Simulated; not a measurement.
# Ru2Br6, r2SCANh: a self-consistent calculation at fixed positions

Program: an electronic-structure code (development build), plane waves with its own PAW datasets. The cell is a known structure type with other elements put in, at an estimated volume. It was generated, and needn't be a real material.

## Input

Lengths are in Å, energies in eV and positions fractional. Keys for the starting density, mixing and convergence are left out.

```yaml
crystal:
  lattice:
    - [0.0, -3.746664, 5.50206]
    - [3.056657, -2.166628, -5.50206]
    - [4.191484, 2.166628, 5.50206]
  atoms:
    - { symbol: Ru, position: [0.0, 0.0, 0.0] }
    - { symbol: Ru, position: [0.5, 0.5, 0.5] }
    - { symbol: Br, position: [0.4, 0.9, 0.75] }
    - { symbol: Br, position: [0.1, 0.25, 0.75] }
    - { symbol: Br, position: [0.75, 0.6, 0.75] }
    - { symbol: Br, position: [0.6, 0.1, 0.25] }
    - { symbol: Br, position: [0.9, 0.75, 0.25] }
    - { symbol: Br, position: [0.25, 0.4, 0.25] }
kpoints:
  mp_grid: { grid: [2, 2, 2], shift: [0, 0, 0] }
magnetization:
  spin_polarized: false
scf:
  occupations: { method: cold, width: 0.0471 }
hamiltonian:
  pseudopotentials: { kind: paw }
  xc: r2scanh
basis:
  ecutwfc: 500
```

## Result

The hybrid ran on the mesh above. Its free energy and density were then corrected to a 3×3×3 mesh, by adding the change that an r2SCAN run showed between the two meshes.

- Free energy: -28536.7724 eV per cell, -3567.0966 eV per atom (its zero depends on the PAW datasets)
- Valence electrons: 74
- k-points at the start of the run: 4
- Spin: not polarised

Electrons near each atom are the smooth valence density's integral over a sphere (radii in Å: Ru 1.40, Br 1.40). The spheres may overlap, only waves up to 11 Å⁻¹ are summed, and the values aren't ionic charges.

| Atom | Electrons |
|---|---|
| Ru 1 | 14.64 |
| Ru 2 | 14.64 |
| Br 3 | 6.01 |
| Br 4 | 6.01 |
| Br 5 | 6.01 |
| Br 6 | 6.01 |
| Br 7 | 6.01 |
| Br 8 | 6.01 |

Long-wave Fourier components of the smooth valence density, as the integral over the cell of the density times exp(-iG·r), in electrons:

| h k l | d, Å | Re | Im |
|---|---|---|---|
| 0 1 -1 | 4.888 | 27.3 | 0.00 |
| 1 0 1 | 4.888 | 27.3 | 0.00 |
| 1 -1 0 | 4.888 | 27.3 | 0.00 |
| 1 -1 2 | 3.600 | 20.5 | 0.00 |
| 0 1 1 | 3.600 | 20.5 | 0.00 |
| 1 0 -1 | 3.600 | 20.5 | 0.00 |
| 1 1 0 | 3.328 | 10.8 | 0.00 |
| 1 -2 1 | 3.328 | 10.8 | 0.00 |
| 2 -1 1 | 3.328 | 10.8 | 0.00 |
| 0 0 2 | 3.073 | 1.95 | 0.00 |
| 1 1 -1 | 2.927 | -13.7 | 0.00 |
| 1 -2 2 | 2.927 | 13.7 | 0.00 |
| 1 1 1 | 2.927 | 13.7 | 0.00 |
| 1 -2 0 | 2.927 | -13.7 | 0.00 |

This state isn't known to be the ground state.
